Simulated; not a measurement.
# YbFe, a composed functional: a self-consistent calculation at fixed positions

Program: an electronic-structure code (development build), plane waves with its own PAW datasets. The cell is a known structure type with other elements put in, at an estimated volume. It was generated, and needn't be a real material.

## Input

Lengths are in Å, energies in eV and positions fractional. Keys for the starting density, mixing and convergence are left out.

```yaml
crystal:
  lattice:
    - [0.0, 2.444549, 2.444549]
    - [2.444549, 0.0, 2.444549]
    - [2.444549, 2.444549, 0.0]
  atoms:
    - { symbol: Yb, position: [0.0, 0.0, 0.0] }
    - { symbol: Fe, position: [0.5, 0.5, 0.5] }
kpoints:
  mp_grid: { grid: [6, 6, 6], shift: [0.0, 0.0, 0.0] }
magnetization:
  spin_polarized: false
scf:
  occupations: { method: fermi_dirac, width: 0.0125 }
  lower_state_search: "off"
hamiltonian:
  pseudopotentials: { kind: paw }
  xc: { exchange: pbe, correlation: lda }
basis:
  ecutwfc: 420
```

## Result

- Free energy: -18381.7212 eV per cell, -9190.8606 eV per atom (its zero depends on the PAW datasets)
- Energy extrapolated to zero smearing: -18381.7189 eV per cell
- Valence electrons: 40
- k-points at the start of the run: 16
- Spin: not polarised

Electrons near each atom are the smooth valence density's integral over a sphere (radii in Å: Yb 1.40, Fe 1.40). The spheres may overlap, only waves up to 11 Å⁻¹ are summed, and the values aren't ionic charges.

| Atom | Electrons |
|---|---|
| Yb 1 | 22.85 |
| Fe 2 | 16.29 |

Long-wave Fourier components of the smooth valence density, as its integral over the cell times exp(-iG·r), in electrons:

| h k l | d, Å | Re | Im |
|---|---|---|---|
| 0 0 1 | 2.823 | 4.68 | 0.00 |
| 0 1 0 | 2.823 | 4.68 | 0.00 |
| 1 0 0 | 2.823 | 4.68 | 0.00 |
| 1 1 1 | 2.823 | 4.68 | 0.00 |
| 0 1 1 | 2.445 | 24.3 | 0.00 |
| 1 0 1 | 2.445 | 24.3 | 0.00 |
| 1 1 0 | 2.445 | 24.3 | 0.00 |
| 0 1 -1 | 1.729 | 17.1 | 0.00 |
| 1 0 -1 | 1.729 | 17.1 | 0.00 |
| 1 1 2 | 1.729 | 17.1 | 0.00 |
| 1 2 1 | 1.729 | 17.1 | 0.00 |
| 1 -1 0 | 1.729 | 17.1 | 0.00 |
| 2 1 1 | 1.729 | 17.1 | 0.00 |
| 0 1 2 | 1.474 | 1.82 | 0.00 |

This state isn't known to be the ground state.
